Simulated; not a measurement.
# Ga4S4, PBE: a self-consistent calculation at fixed positions

Program: an electronic-structure code (development build), plane waves with its own PAW datasets. The cell is a known structure type with other elements put in, then strained and with its atoms displaced. It was generated, and needn't be a real material.

## Input

Lengths are in Å, energies in eV and positions fractional. Keys for the starting density, mixing and convergence are left out.

```yaml
crystal:
  lattice:
    - [10.012634, -0.017705, -0.168513]
    - [-0.006185, 3.546974, -0.046143]
    - [-0.069378, -0.054383, 4.134011]
  atoms:
    - { symbol: Ga, position: [0.375502, 0.230572, 0.173301] }
    - { symbol: Ga, position: [0.123539, 0.753611, 0.685142] }
    - { symbol: Ga, position: [0.871673, 0.24661, 0.338841] }
    - { symbol: Ga, position: [0.631223, 0.723144, 0.838827] }
    - { symbol: S, position: [0.137304, 0.233352, 0.102848] }
    - { symbol: S, position: [0.358102, 0.744772, 0.608148] }
    - { symbol: S, position: [0.636451, 0.271791, 0.400289] }
    - { symbol: S, position: [0.862522, 0.756285, 0.890648] }
kpoints:
  mp_grid: { grid: [2, 5, 4], shift: [0.5, 0.0, 0.5] }
magnetization:
  spin_polarized: false
scf:
  occupations: { method: fermi_dirac }
  lower_state_search: "off"
hamiltonian:
  pseudopotentials: { kind: paw }
  xc: pbe
basis:
  ecutwfc: 420
```

## Result

- Free energy: -18741.7623 eV per cell, -2342.7203 eV per atom (its zero depends on the PAW datasets)
- Energy extrapolated to zero smearing: -18741.6837 eV per cell
- Valence electrons: 76
- k-points at the start of the run: 20
- Spin: not polarised

Electrons near each atom are the smooth valence density's integral over a sphere (radii in Å: Ga 1.40, S 1.32). The spheres may overlap, only waves up to 11 Å⁻¹ are summed, and the values aren't ionic charges.

| Atom | Electrons |
|---|---|
| Ga 1 | 11.88 |
| Ga 2 | 11.93 |
| Ga 3 | 11.88 |
| Ga 4 | 11.94 |
| S 5 | 5.34 |
| S 6 | 5.31 |
| S 7 | 5.34 |
| S 8 | 5.34 |

Long-wave Fourier components of the smooth valence density, as its integral over the cell times exp(-iG·r), in electrons:

| h k l | d, Å | Re | Im |
|---|---|---|---|
| 1 0 0 | 10.008 | 0.32 | 0.51 |
| 2 0 0 | 5.004 | -4.01 | -0.03 |
| 0 0 1 | 4.131 | 0.62 | 0.63 |
| 1 0 -1 | 3.865 | -6.15 | -1.78 |
| 1 0 1 | 3.774 | -6.08 | 0.72 |
| 0 1 0 | 3.546 | -0.10 | -0.03 |
| 1 -1 0 | 3.347 | 1.17 | -2.99 |
| 1 1 0 | 3.338 | 1.18 | -1.79 |
| 3 0 0 | 3.336 | 0.56 | -1.24 |
| 2 0 -1 | 3.240 | -25.8 | -1.46 |
| 2 0 1 | 3.134 | 25.3 | -2.13 |
| 2 -1 0 | 2.899 | -25.5 | 3.03 |
| 2 1 0 | 2.888 | 25.8 | 2.26 |
| 0 1 -1 | 2.726 | 35.2 | 3.75 |

This state isn't known to be the ground state.
